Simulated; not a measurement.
# MgRh6As4, PBE: a self-consistent calculation at fixed positions

Program: an electronic-structure code (development build), plane waves with its own PAW datasets. The cell is strained, with displaced atoms. It was generated, and needn't be a real material.

## Input

Lengths are in Å, energies in eV and positions fractional. Keys for the starting density, mixing and convergence are left out.

```yaml
crystal:
  lattice:
    - [3.548678, 6.272275, -0.060471]
    - [-3.545637, 6.27052, -0.015142]
    - [-0.022518, -0.021687, 3.57535]
  atoms:
    - { symbol: Mg, position: [0.011618, 0.993884, 0.046099] }
    - { symbol: Rh, position: [0.529936, 0.929794, 0.027046] }
    - { symbol: Rh, position: [0.934664, 0.519816, 0.036884] }
    - { symbol: Rh, position: [0.53133, 0.543762, 0.009902] }
    - { symbol: Rh, position: [0.210847, 0.603065, 0.494577] }
    - { symbol: Rh, position: [0.630861, 0.174025, 0.492077] }
    - { symbol: Rh, position: [0.197009, 0.204627, 0.50124] }
    - { symbol: As, position: [0.353467, 0.33577, 0.996005] }
    - { symbol: As, position: [0.835615, 0.358062, 0.461853] }
    - { symbol: As, position: [0.367173, 0.817325, 0.510833] }
    - { symbol: As, position: [0.817553, 0.804429, 0.522683] }
kpoints:
  mp_grid: { grid: [3, 3, 5], shift: [0.0, 0.0, 0.0] }
magnetization:
  spin_polarized: false
scf:
  occupations: { method: cold, width: 0.0332 }
  lower_state_search: "off"
hamiltonian:
  pseudopotentials: { kind: paw }
  xc: pbe
basis:
  ecutwfc: 420
```

## Result

- Free energy: -59769.9744 eV per cell, -5433.6340 eV per atom (its zero depends on the PAW datasets)
- Energy extrapolated to zero smearing: -59769.9740 eV per cell
- Valence electrons: 172
- k-points at the start of the run: 23
- Spin: not polarised

Electrons near each atom are the smooth valence density's integral over a sphere (radii in Å: Mg 1.40, Rh 1.40, As 1.40). The spheres may overlap, only waves up to 11 Å⁻¹ are summed, and the values aren't ionic charges.

| Atom | Electrons |
|---|---|
| Mg 1 | 8.95 |
| Rh 2 | 16.57 |
| Rh 3 | 16.65 |
| Rh 4 | 16.60 |
| Rh 5 | 16.67 |
| Rh 6 | 16.62 |
| Rh 7 | 16.70 |
| As 8 | 14.80 |
| As 9 | 14.80 |
| As 10 | 14.71 |
| As 11 | 14.62 |

Long-wave Fourier components of the smooth valence density, as its integral over the cell times exp(-iG·r), in electrons:

| h k l | d, Å | Re | Im |
|---|---|---|---|
| 1 1 0 | 6.271 | -12.7 | 1.00 |
| 1 0 0 | 6.176 | -13.3 | -3.55 |
| 0 1 0 | 6.174 | -13.1 | -3.09 |
| 2 1 0 | 3.602 | -7.61 | -5.46 |
| 1 2 0 | 3.601 | -5.22 | 2.33 |
| 0 0 1 | 3.575 | -15.0 | -8.82 |
| 1 -1 0 | 3.547 | -9.14 | 5.76 |
| 2 2 0 | 3.135 | -1.83 | -4.04 |
| 1 1 -1 | 3.122 | -3.79 | -3.45 |
| 1 0 -1 | 3.117 | -15.3 | 5.54 |
| 0 1 1 | 3.100 | -13.1 | 4.68 |
| 1 1 1 | 3.090 | -10.8 | -4.45 |
| 2 0 0 | 3.088 | 0.39 | 12.4 |
| 0 1 -1 | 3.087 | -8.07 | 1.32 |

This state isn't known to be the ground state.
